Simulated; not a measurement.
# O10Ca2Ge4, PBE: a self-consistent calculation at fixed positions

Program: an electronic-structure code (development build), plane waves with its own PAW datasets. The cell is strained, with displaced atoms. It was generated, and needn't be a real material.

## Input

Lengths are in Å, energies in eV and positions fractional. Keys for the starting density, mixing and convergence are left out.

```yaml
crystal:
  lattice:
    - [3.359334, 4.449646, -0.139321]
    - [3.393315, -4.351102, 0.043596]
    - [4.065044, 0.358436, -6.21854]
  atoms:
    - { symbol: O, position: [0.831407, 0.202375, 0.751453] }
    - { symbol: O, position: [0.172916, 0.820686, 0.252181] }
    - { symbol: Ca, position: [0.133357, 0.949129, 0.724389] }
    - { symbol: Ca, position: [0.890414, 0.065084, 0.264963] }
    - { symbol: Ge, position: [0.4931, 0.986188, 0.999557] }
    - { symbol: O, position: [0.180171, 0.282082, 0.38721] }
    - { symbol: O, position: [0.798789, 0.698822, 0.608163] }
    - { symbol: Ge, position: [0.012777, 0.520299, 0.489006] }
    - { symbol: O, position: [0.311361, 0.682708, 0.565276] }
    - { symbol: O, position: [0.677987, 0.334474, 0.430233] }
    - { symbol: O, position: [0.323671, 0.712223, 0.921786] }
    - { symbol: O, position: [0.677842, 0.267007, 0.082675] }
    - { symbol: O, position: [0.714943, 0.809905, 0.090505] }
    - { symbol: O, position: [0.280057, 0.197517, 0.907267] }
    - { symbol: Ge, position: [0.433229, 0.557911, 0.759386] }
    - { symbol: Ge, position: [0.58331, 0.449749, 0.240087] }
kpoints:
  mp_grid: { grid: [4, 4, 3], shift: [0.0, 0.5, 0.0] }
magnetization:
  spin_polarized: false
scf:
  occupations: { method: fermi_dirac }
  lower_state_search: "off"
hamiltonian:
  pseudopotentials: { kind: paw }
  xc: pbe
basis:
  ecutwfc: 420
```

## Result

- Free energy: -26494.8506 eV per cell, -1655.9282 eV per atom (its zero depends on the PAW datasets)
- Energy extrapolated to zero smearing: -26494.8506 eV per cell
- Valence electrons: 136
- k-points at the start of the run: 24
- Spin: not polarised

Electrons near each atom are the smooth valence density's integral over a sphere (radii in Å: O 0.95, Ca 1.40, Ge 1.40). The spheres may overlap, only waves up to 11 Å⁻¹ are summed, and the values aren't ionic charges.

| Atom | Electrons |
|---|---|
| O 1 | 5.80 |
| O 2 | 5.92 |
| Ca 3 | 8.52 |
| Ca 4 | 8.56 |
| Ge 5 | 14.39 |
| O 6 | 5.72 |
| O 7 | 5.86 |
| Ge 8 | 14.42 |
| O 9 | 5.72 |
| O 10 | 5.79 |
| O 11 | 5.85 |
| O 12 | 5.77 |
| O 13 | 5.80 |
| O 14 | 5.80 |
| Ge 15 | 15.22 |
| Ge 16 | 14.89 |

Long-wave Fourier components of the smooth valence density, as its integral over the cell times exp(-iG·r), in electrons:

| h k l | d, Å | Re | Im |
|---|---|---|---|
| 0 0 1 | 6.153 | -0.24 | -1.24 |
| 1 0 1 | 5.167 | -11.5 | -1.26 |
| 0 1 1 | 4.990 | 15.0 | -1.12 |
| 0 1 0 | 4.785 | -9.47 | 1.82 |
| 1 0 0 | 4.658 | -11.8 | -1.08 |
| 1 -1 0 | 4.391 | -5.26 | -0.62 |
| 1 -1 1 | 3.697 | -10.9 | 3.17 |
| 1 0 2 | 3.499 | 16.8 | -0.19 |
| 1 -1 -1 | 3.463 | 10.1 | 2.16 |
| 1 1 1 | 3.350 | 2.92 | -1.58 |
| 0 1 2 | 3.343 | 17.2 | 0.85 |
| 0 1 -1 | 3.162 | 34.5 | -0.79 |
| 1 1 2 | 3.110 | -48.7 | 2.47 |
| 0 0 2 | 3.076 | -4.17 | 0.92 |

This state isn't known to be the ground state.
